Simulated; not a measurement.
# Au2F12Ca, LDA: a self-consistent calculation at fixed positions

Program: an electronic-structure code (development build), plane waves with its own PAW datasets. The cell is strained, with displaced atoms. It was generated, and needn't be a real material.

## Input

Lengths are in Å, energies in eV and positions fractional. Keys for the starting density, mixing and convergence are left out.

```yaml
crystal:
  lattice:
    - [5.202895, 0.162407, -0.118763]
    - [0.162407, 5.011621, 0.003743]
    - [-0.199429, 0.006286, 8.765577]
  atoms:
    - { symbol: Au, position: [0.986295, 0.485558, 0.29256] }
    - { symbol: Au, position: [0.517804, 0.001062, 0.711684] }
    - { symbol: F, position: [0.235591, 0.775598, 0.255189] }
    - { symbol: F, position: [0.753847, 0.774295, 0.70996] }
    - { symbol: F, position: [0.772734, 0.206269, 0.293053] }
    - { symbol: F, position: [0.242743, 0.278878, 0.738785] }
    - { symbol: F, position: [0.03961, 0.495243, 0.065706] }
    - { symbol: F, position: [0.469728, 0.961738, 0.94675] }
    - { symbol: F, position: [0.000843, 0.523922, 0.476225] }
    - { symbol: F, position: [0.472517, 0.024765, 0.49878] }
    - { symbol: Ca, position: [0.97294, 0.015612, 0.974023] }
    - { symbol: F, position: [0.260189, 0.257435, 0.28581] }
    - { symbol: F, position: [0.197309, 0.714449, 0.708784] }
    - { symbol: F, position: [0.712113, 0.746186, 0.292796] }
    - { symbol: F, position: [0.762544, 0.256951, 0.7033] }
kpoints:
  mp_grid: { grid: [4, 4, 2], shift: [0.0, 0.5, 0.5] }
magnetization:
  spin_polarized: false
scf:
  occupations: { method: fermi_dirac }
  lower_state_search: "off"
hamiltonian:
  pseudopotentials: { kind: paw }
  xc: lda
basis:
  ecutwfc: 420
```

## Result

- Free energy: -37008.8318 eV per cell, -2467.2555 eV per atom (its zero depends on the PAW datasets)
- Energy extrapolated to zero smearing: -37008.8022 eV per cell
- Valence electrons: 132
- k-points at the start of the run: 16
- Spin: not polarised

Electrons near each atom are the smooth valence density's integral over a sphere (radii in Å: Au 1.40, F 0.96, Ca 1.40). The spheres may overlap, only waves up to 11 Å⁻¹ are summed, and the values aren't ionic charges.

| Atom | Electrons |
|---|---|
| Au 1 | 19.85 |
| Au 2 | 19.31 |
| F 3 | 6.58 |
| F 4 | 7.01 |
| F 5 | 6.67 |
| F 6 | 6.64 |
| F 7 | 6.66 |
| F 8 | 6.61 |
| F 9 | 6.98 |
| F 10 | 6.61 |
| Ca 11 | 8.14 |
| F 12 | 6.76 |
| F 13 | 6.50 |
| F 14 | 6.67 |
| F 15 | 6.65 |

Long-wave Fourier components of the smooth valence density, as its integral over the cell times exp(-iG·r), in electrons:

| h k l | d, Å | Re | Im |
|---|---|---|---|
| 0 0 1 | 8.759 | -12.3 | -0.13 |
| 1 0 0 | 5.191 | 10.0 | 0.26 |
| 0 1 0 | 5.004 | 7.67 | -0.81 |
| 1 0 -1 | 4.558 | 7.00 | 25.1 |
| 0 0 2 | 4.379 | -42.1 | 3.22 |
| 1 0 1 | 4.379 | 4.38 | -32.8 |
| 0 1 1 | 4.352 | 6.12 | 31.5 |
| 0 1 -1 | 4.338 | 7.76 | -29.0 |
| 1 1 0 | 3.723 | -43.2 | 3.06 |
| 1 -1 0 | 3.493 | -41.4 | 5.92 |
| 1 1 -1 | 3.464 | 20.1 | -2.96 |
| 1 0 -2 | 3.425 | 4.16 | -8.49 |
| 1 1 1 | 3.390 | 6.45 | -1.14 |
| 0 1 2 | 3.301 | 8.60 | -1.50 |

This state isn't known to be the ground state.
